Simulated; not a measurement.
# F6KAgCs2, PBEsol: a self-consistent calculation at fixed positions

Program: an electronic-structure code (development build), plane waves with its own PAW datasets. The cell is a slab in vacuum. It was generated, and needn't be a real material.

## Input

Lengths are in Å, energies in eV and positions fractional. Keys for the starting density, mixing and convergence are left out.

```yaml
crystal:
  lattice:
    - [6.464259, 0.0, 0.0]
    - [-3.219765, 5.585619, 0.0]
    - [0.0, 0.0, 21.1380362]
  atoms:
    - { symbol: F, position: [0.111713, 0.880121, 0.46265689] }
    - { symbol: F, position: [0.937493, 0.508598, 0.59328516] }
    - { symbol: F, position: [0.461989, 0.516724, 0.59266927] }
    - { symbol: F, position: [0.661976, 0.886944, 0.46257891] }
    - { symbol: F, position: [0.104613, 0.334079, 0.45705497] }
    - { symbol: F, position: [0.468413, 0.069704, 0.59788128] }
    - { symbol: K, position: [0.286664, 0.700195, 0.52499103] }
    - { symbol: Ag, position: [0.960568, 0.031444, 0.40211872] }
    - { symbol: Cs, position: [0.63111, 0.367358, 0.46528279] }
    - { symbol: Cs, position: [0.967071, 0.024347, 0.58785909] }
kpoints:
  mp_grid: { grid: [3, 3, 1], shift: [0.5, 0.0, 0.0] }
magnetization:
  spin_polarized: false
scf:
  occupations: { method: fermi_dirac }
  lower_state_search: "off"
hamiltonian:
  pseudopotentials: { kind: paw }
  xc: pbesol
efield:
  axis: 3
  dipole_correction: true
basis:
  ecutwfc: 420
```

## Result

- Free energy: -25011.8022 eV per cell, -2501.1802 eV per atom (its zero depends on the PAW datasets)
- Energy extrapolated to zero smearing: -25011.5475 eV per cell
- Valence electrons: 88
- k-points at the start of the run: 5
- Spin: not polarised

Electrons near each atom are the smooth valence density's integral over a sphere (radii in Å: F 0.96, K 1.40, Ag 1.40, Cs 1.40). The spheres may overlap, only waves up to 11 Å⁻¹ are summed, and the values aren't ionic charges.

| Atom | Electrons |
|---|---|
| F 1 | 6.64 |
| F 2 | 6.50 |
| F 3 | 6.49 |
| F 4 | 6.63 |
| F 5 | 6.64 |
| F 6 | 6.48 |
| K 7 | 7.96 |
| Ag 8 | 17.99 |
| Cs 9 | 6.67 |
| Cs 10 | 6.68 |

Long-wave Fourier components of the smooth valence density, as the integral over the cell of the density times exp(-iG·r), in electrons:

| h k l | d, Å | Re | Im |
|---|---|---|---|
| 0 0 1 | 21.138 | -77.8 | 0.02 |
| 0 0 2 | 10.569 | 51.2 | 1.21 |
| 0 0 3 | 7.046 | -18.2 | -4.30 |
| 1 0 0 | 5.600 | 16.2 | -0.27 |
| 1 -1 0 | 5.590 | 11.5 | 8.84 |
| 0 1 0 | 5.586 | 15.2 | -0.45 |
| 1 0 1 | 5.414 | -10.3 | -10.0 |
| 1 0 -1 | 5.414 | -16.5 | 12.1 |
| 1 -1 1 | 5.404 | -3.30 | -17.9 |
| 1 -1 -1 | 5.404 | -14.2 | 2.05 |
| 0 1 1 | 5.400 | -14.1 | -11.5 |
| 0 1 -1 | 5.400 | -10.5 | 10.2 |
| 0 0 4 | 5.285 | -9.92 | 8.88 |
| 1 0 2 | 4.949 | 0.90 | 15.0 |

This state isn't known to be the ground state.
